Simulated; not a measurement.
# Ir4Lu4Hg4, r2SCAN: a self-consistent calculation at fixed positions

Program: an electronic-structure code (development build), plane waves with its own PAW datasets. The cell is a known structure type with other elements put in, then strained and with its atoms displaced. It was generated, and needn't be a real material.

## Input

Lengths are in Å, energies in eV and positions fractional. Keys for the starting density, mixing and convergence are left out.

```yaml
crystal:
  lattice:
    - [7.266195, 0.101154, 0.186863]
    - [0.062902, 4.546639, 0.005136]
    - [0.208983, 0.009237, 7.833973]
  atoms:
    - { symbol: Ir, position: [0.336811, 0.261342, 0.430365] }
    - { symbol: Ir, position: [0.153477, 0.761803, 0.936491] }
    - { symbol: Ir, position: [0.834681, 0.267014, 0.056099] }
    - { symbol: Ir, position: [0.670053, 0.732564, 0.574137] }
    - { symbol: Lu, position: [0.000663, 0.256217, 0.682283] }
    - { symbol: Lu, position: [0.504664, 0.741396, 0.190215] }
    - { symbol: Lu, position: [0.490537, 0.279784, 0.810075] }
    - { symbol: Lu, position: [0.996388, 0.742119, 0.30629] }
    - { symbol: Hg, position: [0.206083, 0.264441, 0.116206] }
    - { symbol: Hg, position: [0.284831, 0.755689, 0.611799] }
    - { symbol: Hg, position: [0.706897, 0.260108, 0.380533] }
    - { symbol: Hg, position: [0.791785, 0.745838, 0.88586] }
kpoints:
  mp_grid: { grid: [3, 4, 3], shift: [0.5, 0.5, 0.0] }
magnetization:
  spin_polarized: false
scf:
  occupations: { method: fermi_dirac }
  lower_state_search: "off"
hamiltonian:
  pseudopotentials: { kind: paw }
  xc: r2scan
basis:
  ecutwfc: 500
```

## Result

- Free energy: -162084.0330 eV per cell, -13507.0027 eV per atom (its zero depends on the PAW datasets)
- Energy extrapolated to zero smearing: -162083.9209 eV per cell
- Valence electrons: 248
- k-points at the start of the run: 18
- Spin: not polarised

Electrons near each atom are the smooth valence density's integral over a sphere (radii in Å: Ir 1.40, Lu 1.40, Hg 1.40). The spheres may overlap, only waves up to 11 Å⁻¹ are summed, and the values aren't ionic charges.

| Atom | Electrons |
|---|---|
| Ir 1 | 15.96 |
| Ir 2 | 15.94 |
| Ir 3 | 15.96 |
| Ir 4 | 15.94 |
| Lu 5 | 22.72 |
| Lu 6 | 22.70 |
| Lu 7 | 22.70 |
| Lu 8 | 22.73 |
| Hg 9 | 18.88 |
| Hg 10 | 18.87 |
| Hg 11 | 18.89 |
| Hg 12 | 18.94 |

Long-wave Fourier components of the smooth valence density, as its integral over the cell times exp(-iG·r), in electrons:

| h k l | d, Å | Re | Im |
|---|---|---|---|
| 0 0 1 | 7.826 | 0.48 | -0.41 |
| 1 0 0 | 7.256 | 2.11 | 0.52 |
| 1 0 1 | 5.466 | 8.48 | 1.83 |
| 1 0 -1 | 5.188 | 7.17 | 0.41 |
| 0 1 0 | 4.545 | -12.0 | 0.39 |
| 0 1 1 | 3.933 | 12.0 | 1.12 |
| 0 1 -1 | 3.928 | -13.0 | 1.03 |
| 0 0 2 | 3.913 | -15.6 | -1.43 |
| 1 1 0 | 3.901 | 0.97 | -1.18 |
| 1 -1 0 | 3.805 | 6.13 | -4.12 |
| 2 0 0 | 3.628 | 3.62 | -0.05 |
| 1 1 1 | 3.533 | -2.93 | 3.56 |
| 1 0 2 | 3.522 | -21.5 | -2.28 |
| 1 -1 1 | 3.458 | 7.00 | 3.14 |

This state isn't known to be the ground state.
